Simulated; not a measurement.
# S8Tb4K2Cu, PBE +U: a self-consistent calculation at fixed positions

Program: an electronic-structure code (development build), plane waves with its own PAW datasets. The cell is a crystal's, with a point defect. It was generated, and needn't be a real material.

## Input

Lengths are in Å, energies in eV and positions fractional. Keys for the starting density, mixing and convergence are left out.

```yaml
crystal:
  lattice:
    - [3.880595, 0.001742, 0.011171]
    - [1.937352, -6.573884, 0.17689]
    - [-0.0386, 0.349904, -13.651552]
  atoms:
    - { symbol: S, position: [0.420749, 0.156766, 0.756527] }
    - { symbol: S, position: [0.588706, 0.851696, 0.249372] }
    - { symbol: Tb, position: [0.415669, 0.259316, 0.943714] }
    - { symbol: Tb, position: [0.637235, 0.746536, 0.435697] }
    - { symbol: Tb, position: [0.65381, 0.708864, 0.069015] }
    - { symbol: Tb, position: [0.334211, 0.24863, 0.586901] }
    - { symbol: K, position: [0.083362, 0.800575, 0.755434] }
    - { symbol: K, position: [0.876453, 0.225444, 0.256773] }
    - { symbol: Cu, position: [0.921962, 0.323214, 0.741752] }
    - { symbol: S, position: [0.279629, 0.474082, 0.385875] }
    - { symbol: S, position: [0.729, 0.534239, 0.891821] }
    - { symbol: S, position: [0.766914, 0.525203, 0.616449] }
    - { symbol: S, position: [0.309285, 0.482799, 0.10175] }
    - { symbol: S, position: [0.011385, 0.969554, 0.997208] }
    - { symbol: S, position: [0.030463, 0.0307, 0.495153] }
kpoints:
  mp_grid: { grid: [5, 3, 2], shift: [0.0, 0.0, 0.0] }
magnetization:
  spin_polarized: false
scf:
  occupations: { method: cold, width: 0.1686 }
hamiltonian:
  pseudopotentials: { kind: paw }
  xc: pbe
  hubbard:
    projectors: all-electron-ortho-atomic
    sites:
      - { species: Cu, l: d, u: 6.62, j: 0.55 }
      - { species: Tb, l: f, u: 4.73, j: 0.47 }
total_charge: -1
basis:
  ecutwfc: 420
```

## Result

- Free energy: -56681.1516 eV per cell, -3778.7434 eV per atom (its zero depends on the PAW datasets)
- Energy extrapolated to zero smearing: -56681.1509 eV per cell
- Valence electrons: 162
- k-points at the start of the run: 16
- Spin: not polarised

Electrons near each atom are the smooth valence density's integral over a sphere (radii in Å: S 1.32, Tb 1.40, K 1.40, Cu 1.40). The spheres may overlap, only waves up to 11 Å⁻¹ are summed, and the values aren't ionic charges.

| Atom | Electrons |
|---|---|
| S 1 | 5.90 |
| S 2 | 5.37 |
| Tb 3 | 16.87 |
| Tb 4 | 16.78 |
| Tb 5 | 17.01 |
| Tb 6 | 17.10 |
| K 7 | 7.87 |
| K 8 | 7.88 |
| Cu 9 | 19.29 |
| S 10 | 5.36 |
| S 11 | 5.48 |
| S 12 | 5.54 |
| S 13 | 5.61 |
| S 14 | 5.40 |
| S 15 | 5.50 |

Eigenvalues of the Hubbard occupation matrices (for one spin):

- Tb 3 4f: 0.01 0.03 0.09 1.00 1.00 1.00 1.00
- Tb 4 4f: 0.01 0.05 0.06 1.00 1.00 1.00 1.00
- Tb 5 4f: 0.01 0.04 0.07 1.00 1.00 1.00 1.00
- Tb 6 4f: 0.01 0.04 0.06 1.00 1.00 1.00 1.00
- Cu 9 3d: 0.96 0.98 0.98 0.99 0.99

Long-wave Fourier components of the smooth valence density, as its integral over the cell times exp(-iG·r), in electrons:

| h k l | d, Å | Re | Im |
|---|---|---|---|
| 0 0 1 | 13.638 | 1.01 | 19.7 |
| 0 0 2 | 6.819 | 13.4 | -4.30 |
| 0 1 0 | 6.568 | -14.2 | -16.4 |
| 0 1 -1 | 6.041 | -38.7 | 7.12 |
| 0 1 1 | 5.802 | 30.0 | -3.81 |
| 0 1 -2 | 4.858 | 5.68 | 13.3 |
| 0 1 2 | 4.613 | -3.19 | 20.2 |
| 0 0 3 | 4.546 | 10.7 | -17.3 |
| 0 1 -3 | 3.832 | -43.8 | -20.4 |
| 1 0 0 | 3.723 | -12.1 | 10.8 |
| 1 1 0 | 3.720 | -26.2 | -16.4 |
| 0 1 3 | 3.651 | 34.8 | -1.19 |
| 1 1 -1 | 3.608 | 7.51 | 8.93 |
| 1 0 1 | 3.600 | 5.13 | 18.8 |

This state isn't known to be the ground state.
